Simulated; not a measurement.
# Ba2BiO6, r2SCAN: a self-consistent calculation at fixed positions

Program: an electronic-structure code (development build), plane waves with its own PAW datasets. The cell is a crystal's, with a point defect. It was generated, and needn't be a real material.

## Input

Lengths are in Å, energies in eV and positions fractional. Keys for the starting density, mixing and convergence are left out.

```yaml
crystal:
  lattice:
    - [3.088237, 1.717345, 5.141048]
    - [-3.006342, 1.669827, 5.107483]
    - [-0.000204, -3.407444, 5.131479]
  atoms:
    - { symbol: Ba, position: [0.230766, 0.239778, 0.257115] }
    - { symbol: Ba, position: [0.7993, 0.734953, 0.717306] }
    - { symbol: Bi, position: [0.016592, 0.027707, 0.970773] }
    - { symbol: O, position: [0.776359, 0.684822, 0.295443] }
    - { symbol: O, position: [0.25618, 0.823002, 0.679734] }
    - { symbol: O, position: [0.67939, 0.267017, 0.803955] }
    - { symbol: O, position: [0.229259, 0.25565, 0.770874] }
    - { symbol: O, position: [0.73415, 0.243932, 0.283246] }
    - { symbol: O, position: [0.309828, 0.736722, 0.233182] }
kpoints:
  mp_grid: { grid: [4, 4, 4], shift: [0.0, 0.5, 0.0] }
magnetization:
  spin_polarized: false
scf:
  occupations: { method: fermi_dirac, width: 0.0266 }
  lower_state_search: "off"
hamiltonian:
  pseudopotentials: { kind: paw }
  xc: r2scan
basis:
  ecutwfc: 500
```

## Result

- Free energy: -27744.9453 eV per cell, -3082.7717 eV per atom (its zero depends on the PAW datasets)
- Energy extrapolated to zero smearing: -27744.9235 eV per cell
- Valence electrons: 71
- k-points at the start of the run: 32
- Spin: not polarised

Electrons near each atom are the smooth valence density's integral over a sphere (radii in Å: Ba 1.40, Bi 1.40, O 0.95). The spheres may overlap, only waves up to 11 Å⁻¹ are summed, and the values aren't ionic charges.

| Atom | Electrons |
|---|---|
| Ba 1 | 7.36 |
| Ba 2 | 7.31 |
| Bi 3 | 13.05 |
| O 4 | 5.34 |
| O 5 | 5.51 |
| O 6 | 5.43 |
| O 7 | 5.66 |
| O 8 | 5.40 |
| O 9 | 5.37 |

Long-wave Fourier components of the smooth valence density, as its integral over the cell times exp(-iG·r), in electrons:

| h k l | d, Å | Re | Im |
|---|---|---|---|
| 1 1 1 | 5.126 | 9.26 | -1.04 |
| 1 0 0 | 4.996 | 10.3 | -1.73 |
| 0 1 0 | 4.906 | 9.99 | -3.01 |
| 0 0 1 | 4.845 | 7.41 | 1.46 |
| 0 1 1 | 4.330 | 9.31 | -2.23 |
| 1 0 1 | 4.326 | 9.06 | 1.04 |
| 1 1 0 | 4.245 | 8.56 | -5.97 |
| 2 1 1 | 3.118 | 7.08 | -1.09 |
| 1 2 1 | 3.075 | 6.50 | -0.91 |
| 1 1 2 | 3.075 | 6.46 | 0.94 |
| 1 -1 0 | 3.047 | 6.38 | -4.79 |
| 1 0 -1 | 2.990 | 3.88 | -3.12 |
| 0 1 -1 | 2.950 | 4.25 | -9.23 |
| 2 1 2 | 2.659 | 9.55 | -1.19 |

This state isn't known to be the ground state.
